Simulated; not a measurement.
# Th2As2, a composed functional: a self-consistent calculation at fixed positions

Program: an electronic-structure code (development build), plane waves with its own PAW datasets. The cell is disordered. It was generated, and needn't be a real material.

## Input

Lengths are in Å, energies in eV and positions fractional. Keys for the starting density, mixing and convergence are left out.

```yaml
crystal:
  lattice:
    - [3.852615, 1.004505, 0.224287]
    - [-0.411799, 5.607998, 0.669534]
    - [0.99421, -0.314536, 5.324083]
  atoms:
    - { symbol: Th, position: [0.450434, 0.640414, 0.447259] }
    - { symbol: Th, position: [0.295884, 0.143088, 0.856074] }
    - { symbol: As, position: [0.675457, 0.117683, 0.289338] }
    - { symbol: As, position: [0.826377, 0.641968, 0.894043] }
kpoints:
  mp_grid: { grid: [5, 3, 4], shift: [0.5, 0.0, 0.0] }
magnetization:
  spin_polarized: false
scf:
  occupations: { method: cold, width: 0.2631 }
  lower_state_search: "off"
hamiltonian:
  pseudopotentials: { kind: paw }
  xc:
    exchange: { pbe: { weight: 1.0, kappa: 0.607, mu: 0.1274 } }
    correlation: pbe
basis:
  ecutwfc: 420
```

## Result

- Free energy: -35702.6937 eV per cell, -8925.6734 eV per atom (its zero depends on the PAW datasets)
- Energy extrapolated to zero smearing: -35702.6777 eV per cell
- Valence electrons: 54
- k-points at the start of the run: 31
- Spin: not polarised

Electrons near each atom are the smooth valence density's integral over a sphere (radii in Å: Th 1.40, As 1.40). The spheres may overlap, only waves up to 11 Å⁻¹ are summed, and the values aren't ionic charges.

| Atom | Electrons |
|---|---|
| Th 1 | 8.52 |
| Th 2 | 8.49 |
| As 3 | 14.10 |
| As 4 | 14.05 |

Long-wave Fourier components of the smooth valence density, as its integral over the cell times exp(-iG·r), in electrons:

| h k l | d, Å | Re | Im |
|---|---|---|---|
| 0 1 0 | 5.564 | 1.36 | 1.28 |
| 0 0 1 | 5.295 | 4.42 | -0.89 |
| 0 1 1 | 3.845 | -10.5 | -6.81 |
| 1 0 0 | 3.828 | -6.99 | 13.5 |
| 0 1 -1 | 3.826 | 6.06 | 11.0 |
| 1 0 1 | 3.474 | 15.6 | 12.2 |
| 1 1 0 | 3.459 | -8.29 | 3.94 |
| 1 1 1 | 3.196 | -3.06 | -16.3 |
| 1 -1 0 | 2.917 | -1.96 | -5.10 |
| 1 0 -1 | 2.829 | 1.76 | -3.66 |
| 0 2 0 | 2.782 | -2.48 | -25.0 |
| 1 -1 1 | 2.748 | 16.7 | -0.05 |
| 1 1 -1 | 2.667 | -21.6 | 8.02 |
| 0 0 2 | 2.648 | -4.33 | 17.7 |

This state isn't known to be the ground state.
